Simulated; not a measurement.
# Li6Ni2, a composed functional: a self-consistent calculation at fixed positions

Program: an electronic-structure code (development build), plane waves with its own PAW datasets. The cell is a known structure type with other elements put in, at an estimated volume. It was generated, and needn't be a real material.

## Input

Lengths are in Å, energies in eV and positions fractional. Keys for the starting density, mixing and convergence are left out.

```yaml
crystal:
  lattice:
    - [0.0, 3.671517, 0.0]
    - [3.671517, 0.0, 0.0]
    - [1.835758, 1.835758, -7.269847]
  atoms:
    - { symbol: Li, position: [0.75, 0.25, 0.5] }
    - { symbol: Li, position: [0.25, 0.75, 0.5] }
    - { symbol: Li, position: [0.5, 0.0, 0.0] }
    - { symbol: Li, position: [0.0, 0.5, 0.0] }
    - { symbol: Li, position: [0.3745, 0.3745, 0.251] }
    - { symbol: Li, position: [0.6255, 0.6255, 0.749] }
    - { symbol: Ni, position: [0.12465, 0.12465, 0.7507] }
    - { symbol: Ni, position: [0.87535, 0.87535, 0.2493] }
kpoints:
  mp_grid: { grid: [3, 3, 2], shift: [0, 0, 0] }
magnetization:
  spin_polarized: false
scf:
  occupations: { method: fermi_dirac }
hamiltonian:
  pseudopotentials: { kind: paw }
  xc:
    exchange: pbe
    correlation: pbe
    exx: { coeff: 0.151, omega: 0.211 }
basis:
  ecutwfc: 420
```

## Result

The hybrid ran on the mesh above. Its free energy and density were then corrected to a 5×5×3 mesh, by adding the change that a PBE run showed between the two meshes.

- Free energy: -12904.1172 eV per cell, -1613.0146 eV per atom (its zero depends on the PAW datasets)
- Valence electrons: 54
- k-points at the start of the run: 8
- Spin: not polarised

Electrons near each atom are the smooth valence density's integral over a sphere (radii in Å: Li 1.40, Ni 1.38). The spheres may overlap, only waves up to 11 Å⁻¹ are summed, and the values aren't ionic charges.

| Atom | Electrons |
|---|---|
| Li 1 | 2.97 |
| Li 2 | 2.97 |
| Li 3 | 2.98 |
| Li 4 | 2.98 |
| Li 5 | 2.96 |
| Li 6 | 2.96 |
| Ni 7 | 17.47 |
| Ni 8 | 17.47 |

Long-wave Fourier components of the smooth valence density, as its integral over the cell times exp(-iG·r), in electrons:

| h k l | d, Å | Re | Im |
|---|---|---|---|
| 0 0 1 | 7.270 | 0.10 | 0.00 |
| 0 0 2 | 3.635 | -25.6 | 0.00 |
| 0 1 0 | 3.560 | 18.0 | 0.00 |
| 0 1 1 | 3.560 | 18.0 | 0.00 |
| 1 0 0 | 3.560 | 18.0 | 0.00 |
| 1 0 1 | 3.560 | 18.0 | 0.00 |
| 0 1 2 | 2.927 | -16.3 | 0.00 |
| 0 1 -1 | 2.927 | -16.3 | 0.00 |
| 1 0 2 | 2.927 | -16.3 | 0.00 |
| 1 0 -1 | 2.927 | -16.3 | 0.00 |
| 1 -1 0 | 2.596 | 21.7 | 0.00 |
| 1 1 1 | 2.596 | 21.7 | 0.00 |
| 1 1 0 | 2.445 | 0.07 | 0.00 |
| 1 1 2 | 2.445 | 0.06 | 0.00 |

This state isn't known to be the ground state.
